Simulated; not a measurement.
# Ga2Ru2, PBE: a self-consistent calculation at fixed positions

Program: an electronic-structure code (development build), plane waves with its own PAW datasets. The cell is disordered. It was generated, and needn't be a real material.

## Input

Lengths are in Å, energies in eV and positions fractional. Keys for the starting density, mixing and convergence are left out.

```yaml
crystal:
  lattice:
    - [4.507887, 0.926003, 0.483772]
    - [0.487879, 3.88974, -0.110264]
    - [-0.748126, 0.658366, 3.490393]
  atoms:
    - { symbol: Ga, position: [0.458234, 0.144483, 0.010219] }
    - { symbol: Ga, position: [0.911403, 0.781905, 0.796911] }
    - { symbol: Ru, position: [0.423827, 0.624135, 0.466315] }
    - { symbol: Ru, position: [0.948425, 0.227762, 0.254075] }
kpoints:
  mp_grid: { grid: [4, 5, 5], shift: [0.0, 0.0, 0.5] }
magnetization:
  spin_polarized: false
scf:
  occupations: { method: fermi_dirac }
  lower_state_search: "off"
hamiltonian:
  pseudopotentials: { kind: paw }
  xc: pbe
basis:
  ecutwfc: 420
```

## Result

- Free energy: -19322.2097 eV per cell, -4830.5524 eV per atom (its zero depends on the PAW datasets)
- Energy extrapolated to zero smearing: -19322.1309 eV per cell
- Valence electrons: 58
- k-points at the start of the run: 51
- Spin: not polarised

Electrons near each atom are the smooth valence density's integral over a sphere (radii in Å: Ga 1.40, Ru 1.40). The spheres may overlap, only waves up to 11 Å⁻¹ are summed, and the values aren't ionic charges.

| Atom | Electrons |
|---|---|
| Ga 1 | 12.46 |
| Ga 2 | 12.33 |
| Ru 3 | 15.17 |
| Ru 4 | 15.29 |

Long-wave Fourier components of the smooth valence density, as the integral over the cell of the density times exp(-iG·r), in electrons:

| h k l | d, Å | Re | Im |
|---|---|---|---|
| 1 0 0 | 4.362 | -0.48 | 1.10 |
| 0 1 0 | 3.674 | 1.72 | -1.34 |
| 0 0 1 | 3.578 | 1.62 | -4.65 |
| 1 1 0 | 3.417 | 3.99 | 2.11 |
| 1 0 -1 | 2.930 | 4.16 | 2.63 |
| 0 1 1 | 2.790 | -4.11 | -9.00 |
| 1 0 1 | 2.627 | -1.37 | 3.79 |
| 1 1 1 | 2.546 | -29.9 | 2.12 |
| 1 -1 0 | 2.443 | 3.37 | 1.78 |
| 1 1 -1 | 2.402 | -0.23 | 16.4 |
| 0 1 -1 | 2.385 | 24.5 | -10.2 |
| 2 1 0 | 2.223 | -0.86 | -4.19 |
| 1 -1 -1 | 2.194 | -16.0 | -20.6 |
| 2 0 0 | 2.181 | 18.7 | 19.7 |

This state isn't known to be the ground state.
